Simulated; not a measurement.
# F12Br2Pd2, PBE: a self-consistent calculation at fixed positions

Program: an electronic-structure code (development build), plane waves with its own PAW datasets. The cell is a known structure type with other elements put in, at an estimated volume. It was generated, and needn't be a real material.

## Input

Lengths are in Å, energies in eV and positions fractional. Keys for the starting density, mixing and convergence are left out.

```yaml
crystal:
  lattice:
    - [5.338214, 0.0, 0.0]
    - [0.0, 5.746853, 0.0]
    - [-1.702388, 0.0, 8.450505]
  atoms:
    - { symbol: F, position: [0.353, 0.061, 0.293] }
    - { symbol: F, position: [0.647, 0.561, 0.707] }
    - { symbol: F, position: [0.807, 0.902, 0.424] }
    - { symbol: F, position: [0.193, 0.402, 0.576] }
    - { symbol: F, position: [0.724, 0.46, 0.377] }
    - { symbol: F, position: [0.276, 0.96, 0.623] }
    - { symbol: F, position: [0.291, 0.014, 0.954] }
    - { symbol: F, position: [0.709, 0.514, 0.046] }
    - { symbol: F, position: [0.182, 0.428, 0.922] }
    - { symbol: F, position: [0.818, 0.928, 0.078] }
    - { symbol: Br, position: [0.453, 0.248, 0.6721] }
    - { symbol: Br, position: [0.547, 0.748, 0.3279] }
    - { symbol: Pd, position: [0.2596, 0.25, 0.0917] }
    - { symbol: Pd, position: [0.7404, 0.75, 0.9083] }
    - { symbol: F, position: [0.228, 0.547, 0.228] }
    - { symbol: F, position: [0.772, 0.047, 0.772] }
kpoints:
  mp_grid: { grid: [4, 3, 2], shift: [0.0, 0.0, 0.0] }
magnetization:
  spin_polarized: false
scf:
  occupations: { method: fermi_dirac }
  lower_state_search: "off"
hamiltonian:
  pseudopotentials: { kind: paw }
  xc: pbe
basis:
  ecutwfc: 420
```

## Result

- Free energy: -29194.1160 eV per cell, -1824.6323 eV per atom (its zero depends on the PAW datasets)
- Energy extrapolated to zero smearing: -29193.8982 eV per cell
- Valence electrons: 134
- k-points at the start of the run: 12
- Spin: not polarised

Electrons near each atom are the smooth valence density's integral over a sphere (radii in Å: F 0.96, Br 1.40, Pd 1.40). The spheres may overlap, only waves up to 11 Å⁻¹ are summed, and the values aren't ionic charges.

| Atom | Electrons |
|---|---|
| F 1 | 6.65 |
| F 2 | 6.65 |
| F 3 | 6.70 |
| F 4 | 6.70 |
| F 5 | 6.59 |
| F 6 | 6.59 |
| F 7 | 6.68 |
| F 8 | 6.68 |
| F 9 | 6.72 |
| F 10 | 6.72 |
| Br 11 | 6.64 |
| Br 12 | 6.64 |
| Pd 13 | 17.78 |
| Pd 14 | 17.78 |
| F 15 | 6.63 |
| F 16 | 6.63 |

Long-wave Fourier components of the smooth valence density, as its integral over the cell times exp(-iG·r), in electrons:

| h k l | d, Å | Re | Im |
|---|---|---|---|
| 0 0 1 | 8.450 | 23.9 | 0.00 |
| 1 0 0 | 5.233 | -12.5 | 0.00 |
| 1 0 -1 | 4.904 | 16.7 | 0.00 |
| 0 1 1 | 4.752 | -4.84 | 2.95 |
| 0 1 -1 | 4.752 | 4.84 | -2.95 |
| 0 0 2 | 4.225 | 9.10 | 0.00 |
| 1 0 1 | 4.101 | -8.60 | 0.00 |
| 1 1 0 | 3.869 | -38.2 | -1.63 |
| 1 -1 0 | 3.869 | 38.2 | -1.63 |
| 1 1 -1 | 3.730 | -21.5 | -0.45 |
| 1 -1 -1 | 3.730 | 21.5 | -0.45 |
| 1 0 -2 | 3.660 | 38.9 | 0.00 |
| 0 1 2 | 3.404 | -22.5 | 2.57 |
| 0 1 -2 | 3.404 | 22.5 | -2.57 |

This state isn't known to be the ground state.
